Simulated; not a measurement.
# Cu2FeSnS4, r2SCAN +U: a self-consistent calculation at fixed positions

Program: an electronic-structure code (development build), plane waves with its own PAW datasets. The cell is strained, with displaced atoms. It was generated, and needn't be a real material.

## Input

Lengths are in Å, energies in eV and positions fractional. Keys for the starting density, mixing and convergence are left out.

```yaml
crystal:
  lattice:
    - [-0.007192, 5.51442, -0.162927]
    - [5.194786, -0.007192, 0.076806]
    - [2.51821, 2.913955, -5.141756]
  atoms:
    - { symbol: Cu, position: [0.747924, 0.244406, 0.496971] }
    - { symbol: Cu, position: [0.249103, 0.756963, 0.500218] }
    - { symbol: Fe, position: [0.003864, 0.003394, 0.003] }
    - { symbol: Sn, position: [0.494688, 0.498082, 0.008288] }
    - { symbol: S, position: [0.626524, 0.623271, 0.261179] }
    - { symbol: S, position: [0.377172, 0.885463, 0.742978] }
    - { symbol: S, position: [0.115672, 0.113572, 0.258088] }
    - { symbol: S, position: [0.878871, 0.367036, 0.740155] }
kpoints:
  mp_grid: { grid: [4, 4, 4], shift: [0.0, 0.0, 0.0] }
magnetization:
  spin_polarized: true
scf:
  occupations: { method: fermi_dirac, width: 0.0746 }
hamiltonian:
  pseudopotentials: { kind: paw }
  xc: r2scan
  hubbard:
    projectors: all-electron-ortho-atomic
    sites:
      - { species: Cu, l: d, u_eff: 3.06 }
      - { species: Fe, l: d, u_eff: 2.41 }
basis:
  ecutwfc: 500
```

## Result

- Free energy: -27412.1379 eV per cell, -3426.5172 eV per atom (its zero depends on the PAW datasets)
- Energy extrapolated to zero smearing: -27412.1379 eV per cell
- Valence electrons: 92
- k-points at the start of the run: 36
- Spin: collinear
- Total spin moment of the cell: about 4.0 μB

Electrons near each atom are the smooth valence density's integral over a sphere (radii in Å: Cu 1.40, Fe 1.40, Sn 1.40, S 1.32). The spheres may overlap, only waves up to 11 Å⁻¹ are summed, and the values aren't ionic charges. The spin moments are the program's own, from other spheres that don't overlap.

| Atom | Electrons | Spin moment, μB |
|---|---|---|
| Cu 1 | 19.03 | 0.04 |
| Cu 2 | 18.90 | 0.04 |
| Fe 3 | 15.63 | 3.27 |
| Sn 4 | 12.58 | 0.01 |
| S 5 | 5.62 | 0.05 |
| S 6 | 5.64 | 0.05 |
| S 7 | 5.69 | 0.04 |
| S 8 | 5.59 | 0.04 |

Long-wave Fourier components of the smooth valence density, as the integral over the cell of the density times exp(-iG·r), in electrons:

| h k l | d, Å | Re | Im |
|---|---|---|---|
| 0 0 1 | 5.090 | -10.3 | -1.12 |
| 1 0 1 | 4.972 | 3.55 | -0.69 |
| 1 0 0 | 4.724 | 2.99 | -0.51 |
| 0 1 0 | 4.682 | 4.74 | -0.58 |
| 0 1 1 | 4.572 | 1.86 | 0.04 |
| 1 -1 0 | 3.780 | -9.74 | -0.33 |
| 1 1 1 | 3.776 | -9.76 | -1.17 |
| 1 -1 1 | 3.131 | 49.6 | -11.3 |
| 1 1 2 | 3.062 | 48.9 | 10.2 |
| 1 1 0 | 3.003 | 48.8 | -10.6 |
| 1 0 2 | 2.971 | 2.39 | -0.38 |
| 1 -1 -1 | 2.947 | 48.2 | 11.1 |
| 0 1 -1 | 2.880 | 2.18 | -0.60 |
| 1 0 -1 | 2.813 | 3.00 | -0.69 |

This state isn't known to be the ground state.
